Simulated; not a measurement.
# O4Rh2, LDA: a self-consistent calculation at fixed positions

Program: an electronic-structure code (development build), plane waves with its own PAW datasets. The cell matches entry 1538934 of the Crystallography Open Database, at 0.971 times its volume per atom.

## Input

Lengths are in Å, energies in eV and positions fractional. Keys for the starting density, mixing and convergence are left out.

```yaml
crystal:
  lattice:
    - [4.445378, 0.0, 0.0]
    - [0.0, 4.445378, 0.0]
    - [0.0, 0.0, 3.059973]
  atoms:
    - { symbol: O, position: [0.307, 0.307, 0.0] }
    - { symbol: O, position: [0.193, 0.807, 0.5] }
    - { symbol: O, position: [0.693, 0.693, 0.0] }
    - { symbol: O, position: [0.807, 0.193, 0.5] }
    - { symbol: Rh, position: [0.0, 0.0, 0.0], spin: 1, spin_axis: [0.78006, -0.58735, -0.21568] }
    - { symbol: Rh, position: [0.5, 0.5, 0.5], spin: 1, spin_axis: [0.2494, -0.09602, -0.96363] }
kpoints:
  mp_grid: { grid: [4, 4, 6], shift: [0.0, 0.0, 0.5] }
magnetization:
  noncollinear: true
  spin_orbit: false
scf:
  occupations: { method: fermi_dirac }
hamiltonian:
  pseudopotentials: { kind: paw }
  xc: lda
basis:
  ecutwfc: 420
```

## Result

- Free energy: -14773.7738 eV per cell, -2462.2956 eV per atom (its zero depends on the PAW datasets)
- Energy extrapolated to zero smearing: -14773.7201 eV per cell
- Valence electrons: 58
- k-points at the start of the run: 18
- Spin: spinor wavefunctions, with every site's spin moment under 0.01 μB

Electrons near each atom are the smooth valence density's integral over a sphere (radii in Å: O 0.95, Rh 1.40). The spheres may overlap, only waves up to 11 Å⁻¹ are summed, and the values aren't ionic charges.

| Atom | Electrons |
|---|---|
| O 1 | 5.72 |
| O 2 | 5.72 |
| O 3 | 5.72 |
| O 4 | 5.72 |
| Rh 5 | 17.18 |
| Rh 6 | 17.18 |

Long-wave Fourier components of the smooth valence density, as its integral over the cell times exp(-iG·r), in electrons:

| h k l | d, Å | Re | Im |
|---|---|---|---|
| 1 1 0 | 3.143 | 23.9 | 0.00 |
| 1 -1 0 | 3.143 | 23.9 | 0.00 |
| 0 1 1 | 2.521 | 12.5 | 0.00 |
| 0 1 -1 | 2.521 | 12.5 | 0.00 |
| 1 0 1 | 2.521 | 12.5 | 0.00 |
| 1 0 -1 | 2.521 | 12.5 | 0.00 |
| 0 2 0 | 2.223 | 5.29 | 0.00 |
| 2 0 0 | 2.223 | 5.29 | 0.00 |
| 1 1 1 | 2.193 | -11.7 | 0.00 |
| 1 1 -1 | 2.193 | -11.7 | 0.00 |
| 1 -1 1 | 2.193 | 11.7 | 0.00 |
| 1 -1 -1 | 2.193 | 11.7 | 0.00 |
| 1 2 0 | 1.988 | 7.30 | 0.00 |
| 1 -2 0 | 1.988 | -7.30 | 0.00 |

This state isn't known to be the ground state.
